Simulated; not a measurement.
# Se5Sb5, PBE: a self-consistent calculation at fixed positions

Program: an electronic-structure code (development build), plane waves with its own PAW datasets. The system is an isolated atom, molecule or cluster in a periodic box.

## Input

Lengths are in Å, energies in eV and positions fractional. Keys for the starting density, mixing and convergence are left out.

```yaml
crystal:
  lattice:
    - [13.522741, 0.0, 0.0]
    - [0.0, 12.908541, 0.0]
    - [0.0, 0.0, 11.596821]
  atoms:
    - { symbol: Se, position: [0.331395782, 0.461127752, 0.303497225] }
    - { symbol: Sb, position: [0.260272911, 0.453224326, 0.55023794] }
    - { symbol: Se, position: [0.564485265, 0.272656931, 0.394440681] }
    - { symbol: Sb, position: [0.510646889, 0.273612203, 0.628738206] }
    - { symbol: Se, position: [0.498134487, 0.723227472, 0.37378626] }
    - { symbol: Se, position: [0.486438602, 0.485054585, 0.563363142] }
    - { symbol: Sb, position: [0.428733221, 0.727343069, 0.621674926] }
    - { symbol: Sb, position: [0.545628607, 0.490677064, 0.317826707] }
    - { symbol: Se, position: [0.739727089, 0.524609427, 0.457985965] }
    - { symbol: Sb, position: [0.66731765, 0.531026578, 0.696502775] }
kpoints:
  mp_grid: { grid: [1, 1, 1], shift: [0.0, 0.0, 0.0] }
magnetization:
  spin_polarized: false
scf:
  occupations: { method: fermi_dirac }
  lower_state_search: "off"
hamiltonian:
  pseudopotentials: { kind: paw }
  xc: pbe
total_charge: 1
basis:
  ecutwfc: 420
```

## Result

- Free energy: -59757.2233 eV per cell, -5975.7223 eV per atom (its zero depends on the PAW datasets)
- Energy extrapolated to zero smearing: -59757.0235 eV per cell
- Valence electrons: 154
- k-points at the start of the run: 1
- Spin: not polarised

Electrons near each atom are the smooth valence density's integral over a sphere (radii in Å: Se 1.40, Sb 1.40). The spheres may overlap, only waves up to 11 Å⁻¹ are summed, and the values aren't ionic charges.

| Atom | Electrons |
|---|---|
| Se 1 | 14.64 |
| Sb 2 | 12.72 |
| Se 3 | 14.68 |
| Sb 4 | 12.78 |
| Se 5 | 14.60 |
| Se 6 | 14.73 |
| Sb 7 | 12.71 |
| Sb 8 | 12.71 |
| Se 9 | 14.62 |
| Sb 10 | 12.74 |

Long-wave Fourier components of the smooth valence density, as its integral over the cell times exp(-iG·r), in electrons:

| h k l | d, Å | Re | Im |
|---|---|---|---|
| 1 0 0 | 13.523 | -103 | 3.57 |
| 0 1 0 | 12.909 | -96.9 | -5.05 |
| 0 0 1 | 11.597 | -102 | -8.60 |
| 1 1 0 | 9.337 | 53.9 | -0.45 |
| 1 -1 0 | 9.337 | 51.5 | -6.30 |
| 1 0 1 | 8.803 | 61.4 | 5.01 |
| 1 0 -1 | 8.803 | 70.8 | -10.3 |
| 0 1 1 | 8.627 | 59.7 | 12.3 |
| 0 1 -1 | 8.627 | 64.6 | -3.57 |
| 1 1 1 | 7.273 | -23.2 | -6.20 |
| 1 1 -1 | 7.273 | -42.2 | 5.30 |
| 1 -1 1 | 7.273 | -18.8 | -2.57 |
| 1 -1 -1 | 7.273 | -39.7 | 12.5 |
| 2 0 0 | 6.761 | 29.3 | -5.24 |

This state isn't known to be the ground state.
